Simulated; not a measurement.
# Cl4S4Nb2, a composed functional: a self-consistent calculation at fixed positions

Program: an electronic-structure code (development build), plane waves with its own PAW datasets. The cell is a known structure type with other elements put in, then strained and with its atoms displaced. It was generated, and needn't be a real material.

## Input

Lengths are in Å, energies in eV and positions fractional. Keys for the starting density, mixing and convergence are left out.

```yaml
crystal:
  lattice:
    - [6.316328, 0.072705, -0.057936]
    - [-3.088402, 5.605879, -0.028672]
    - [-2.668493, 1.667966, 6.593455]
  atoms:
    - { symbol: Cl, position: [0.582784, 0.345286, 0.212919] }
    - { symbol: Cl, position: [0.419448, 0.667533, 0.767929] }
    - { symbol: S, position: [0.908209, 0.101701, 0.674102] }
    - { symbol: S, position: [0.062976, 0.883207, 0.32957] }
    - { symbol: Cl, position: [0.147077, 0.537464, 0.201961] }
    - { symbol: Cl, position: [0.881425, 0.518163, 0.802137] }
    - { symbol: S, position: [0.28965, 0.059459, 0.854552] }
    - { symbol: S, position: [0.720986, 0.951133, 0.127781] }
    - { symbol: Nb, position: [0.132122, 0.273793, 0.015006] }
    - { symbol: Nb, position: [0.88679, 0.767473, 0.002037] }
kpoints:
  mp_grid: { grid: [4, 4, 3], shift: [0.5, 0.5, 0.0] }
magnetization:
  spin_polarized: false
scf:
  occupations: { method: fermi_dirac }
  lower_state_search: "off"
hamiltonian:
  pseudopotentials: { kind: paw }
  xc: { exchange: { pbe: 0.36, rpbe: 0.64 }, correlation: lyp }
basis:
  ecutwfc: 420
```

## Result

- Free energy: -17072.1631 eV per cell, -1707.2163 eV per atom (its zero depends on the PAW datasets)
- Energy extrapolated to zero smearing: -17072.1446 eV per cell
- Valence electrons: 78
- k-points at the start of the run: 24
- Spin: not polarised

Electrons near each atom are the smooth valence density's integral over a sphere (radii in Å: Cl 1.28, S 1.32, Nb 1.40). The spheres may overlap, only waves up to 11 Å⁻¹ are summed, and the values aren't ionic charges.

| Atom | Electrons |
|---|---|
| Cl 1 | 6.23 |
| Cl 2 | 6.20 |
| S 3 | 5.16 |
| S 4 | 5.26 |
| Cl 5 | 6.34 |
| Cl 6 | 6.32 |
| S 7 | 5.14 |
| S 8 | 5.31 |
| Nb 9 | 11.18 |
| Nb 10 | 11.37 |

Long-wave Fourier components of the smooth valence density, as the integral over the cell of the density times exp(-iG·r), in electrons:

| h k l | d, Å | Re | Im |
|---|---|---|---|
| 0 0 1 | 6.585 | 29.6 | -0.63 |
| 0 1 0 | 5.476 | -1.75 | 2.31 |
| 1 0 0 | 5.407 | 18.5 | -0.69 |
| 1 -1 -1 | 5.152 | 13.8 | 0.96 |
| 1 -1 0 | 4.917 | 10.7 | 0.41 |
| 0 1 1 | 4.819 | -4.44 | 0.73 |
| 1 0 -1 | 4.774 | 9.83 | 0.29 |
| 0 1 -1 | 3.786 | 0.15 | -0.71 |
| 1 0 1 | 3.762 | 8.59 | -1.04 |
| 1 -1 -2 | 3.533 | 0.87 | 1.94 |
| 1 -1 1 | 3.312 | 5.45 | -0.23 |
| 0 0 2 | 3.293 | -3.29 | -2.32 |
| 1 1 0 | 3.266 | -5.12 | 3.87 |
| 1 -2 -1 | 3.191 | -3.88 | -0.91 |

This state isn't known to be the ground state.
